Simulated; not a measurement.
# Sb2Mn2Rh2, r2SCAN with spin-orbit coupling: a self-consistent calculation at fixed positions

Program: an electronic-structure code (development build), plane waves with its own PAW datasets. The cell is a crystal's, with a point defect. It was generated, and needn't be a real material.

## Input

Lengths are in Å, energies in eV and positions fractional. Keys for the starting density, mixing and convergence are left out.

```yaml
crystal:
  lattice:
    - [-2.996305, 0.015347, 3.03382]
    - [2.982012, -0.011315, 3.019527]
    - [-0.026662, 6.269067, 0.004032]
  atoms:
    - { symbol: Sb, position: [0.021339, 0.002546, 0.982991] }
    - { symbol: Sb, position: [0.503505, 0.485872, 0.502734] }
    - { symbol: Mn, position: [0.979118, 0.497788, 0.28023], spin: 4.5, spin_axis: [-0.00425, 0.99999, 0.00064] }
    - { symbol: Rh, position: [0.499161, 0.997015, 0.740573], spin: -1, spin_axis: [-0.00425, 0.99999, 0.00064] }
    - { symbol: Rh, position: [0.972901, 0.993949, 0.487581], spin: 1, spin_axis: [-0.00425, 0.99999, 0.00064] }
    - { symbol: Mn, position: [0.503212, 0.509366, 0.999038], spin: -4.5, spin_axis: [-0.00425, 0.99999, 0.00064] }
kpoints:
  mp_grid: { grid: [4, 4, 3], shift: [0.5, 0.5, 0.0] }
magnetization:
  noncollinear: true
  spin_orbit: true
scf:
  occupations: { method: fermi_dirac }
hamiltonian:
  pseudopotentials: { kind: paw_fr }
  xc: r2scan
basis:
  ecutwfc: 500
```

## Result

- Free energy: -33600.1018 eV per cell, -5600.0170 eV per atom (its zero depends on the PAW datasets)
- Energy extrapolated to zero smearing: -33600.0299 eV per cell
- Valence electrons: 94
- k-points at the start of the run: 48
- Spin: spinor wavefunctions
- Total spin moment of the cell: about (0.0, -1.3, 0.0) μB

Electrons near each atom are the smooth valence density's integral over a sphere (radii in Å: Sb 1.40, Mn 1.40, Rh 1.40). The spheres may overlap, only waves up to 11 Å⁻¹ are summed, and the values aren't ionic charges. The spin moments are the program's own, under a smooth weight round each atom that overlaps its neighbours', so an atom can show some of a neighbour's spin and they needn't add up to the total.

| Atom | Electrons | Spin moment (x, y, z), μB |
|---|---|---|
| Sb 1 | 13.24 | 0.00, -0.04, 0.00 |
| Sb 2 | 13.35 | 0.00, -0.03, 0.00 |
| Mn 3 | 14.65 | -0.01, 3.09, 0.00 |
| Rh 4 | 16.61 | 0.00, -0.24, 0.00 |
| Rh 5 | 16.29 | 0.00, 0.07, 0.00 |
| Mn 6 | 14.05 | 0.02, -3.89, 0.00 |

Long-wave Fourier components of the smooth valence density, as its integral over the cell times exp(-iG·r), in electrons:

| h k l | d, Å | Re | Im |
|---|---|---|---|
| 0 0 1 | 6.269 | -5.13 | 2.30 |
| 1 0 0 | 4.264 | -0.31 | 2.81 |
| 0 1 0 | 4.243 | 2.37 | 0.14 |
| 1 0 1 | 3.537 | -2.83 | -26.9 |
| 0 1 -1 | 3.523 | -1.57 | -22.1 |
| 1 0 -1 | 3.514 | -6.53 | 19.6 |
| 0 1 1 | 3.506 | -2.21 | 24.0 |
| 0 0 2 | 3.134 | 18.7 | 6.21 |
| 1 1 0 | 3.027 | 17.5 | -1.10 |
| 1 -1 0 | 2.989 | 17.4 | -1.28 |
| 1 1 1 | 2.727 | 1.48 | -4.34 |
| 1 1 -1 | 2.724 | 3.23 | -4.21 |
| 1 -1 1 | 2.707 | 1.29 | -0.77 |
| 1 -1 -1 | 2.689 | 3.35 | -0.76 |

This state isn't known to be the ground state.
